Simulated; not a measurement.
# CsCd4H3, PBE: a self-consistent calculation at fixed positions

Program: an electronic-structure code (development build), plane waves with its own PAW datasets. The cell is a known structure type with other elements put in, at an estimated volume. It was generated, and needn't be a real material.

## Input

Lengths are in Å, energies in eV and positions fractional. Keys for the starting density, mixing and convergence are left out.

```yaml
crystal:
  lattice:
    - [4.13042, 0.0, 0.0]
    - [0.0, 4.13042, 0.0]
    - [0.0, 0.0, 9.903277]
  atoms:
    - { symbol: Cs, position: [0.0, 0.0, 0.5] }
    - { symbol: Cd, position: [0.0, 0.5, 0.16323] }
    - { symbol: Cd, position: [0.5, 0.0, 0.16323] }
    - { symbol: Cd, position: [0.0, 0.5, 0.83677] }
    - { symbol: Cd, position: [0.5, 0.0, 0.83677] }
    - { symbol: H, position: [0.5, 0.5, 0.3015] }
    - { symbol: H, position: [0.5, 0.5, 0.6985] }
    - { symbol: H, position: [0.0, 0.0, 0.0] }
kpoints:
  mp_grid: { grid: [4, 4, 2], shift: [0.5, 0.5, 0.5] }
magnetization:
  spin_polarized: false
scf:
  occupations: { method: cold, width: 0.0514 }
  lower_state_search: "off"
hamiltonian:
  pseudopotentials: { kind: paw }
  xc: pbe
basis:
  ecutwfc: 420
```

## Result

- Free energy: -38732.6154 eV per cell, -4841.5769 eV per atom (its zero depends on the PAW datasets)
- Energy extrapolated to zero smearing: -38732.6161 eV per cell
- Valence electrons: 92
- k-points at the start of the run: 3
- Spin: not polarised

Electrons near each atom are the smooth valence density's integral over a sphere (radii in Å: Cs 1.40, Cd 1.40, H 0.66). The spheres may overlap, only waves up to 11 Å⁻¹ are summed, and the values aren't ionic charges.

| Atom | Electrons |
|---|---|
| Cs 1 | 6.69 |
| Cd 2 | 18.70 |
| Cd 3 | 18.70 |
| Cd 4 | 18.70 |
| Cd 5 | 18.70 |
| H 6 | 0.54 |
| H 7 | 0.54 |
| H 8 | 0.53 |

Long-wave Fourier components of the smooth valence density, as its integral over the cell times exp(-iG·r), in electrons:

| h k l | d, Å | Re | Im |
|---|---|---|---|
| 0 0 1 | 9.903 | 32.2 | 0.00 |
| 0 0 2 | 4.952 | -26.4 | 0.00 |
| 0 1 0 | 4.130 | 4.01 | 0.00 |
| 1 0 0 | 4.130 | 4.01 | 0.00 |
| 0 1 1 | 3.812 | -2.99 | 0.00 |
| 0 1 -1 | 3.812 | -2.99 | 0.00 |
| 1 0 1 | 3.812 | -2.99 | 0.00 |
| 1 0 -1 | 3.812 | -2.99 | 0.00 |
| 0 0 3 | 3.301 | -58.4 | 0.00 |
| 0 1 2 | 3.172 | 5.17 | 0.00 |
| 0 1 -2 | 3.172 | 5.17 | 0.00 |
| 1 0 2 | 3.172 | 5.17 | 0.00 |
| 1 0 -2 | 3.172 | 5.17 | 0.00 |
| 1 1 0 | 2.921 | -47.9 | 0.00 |

This state isn't known to be the ground state.
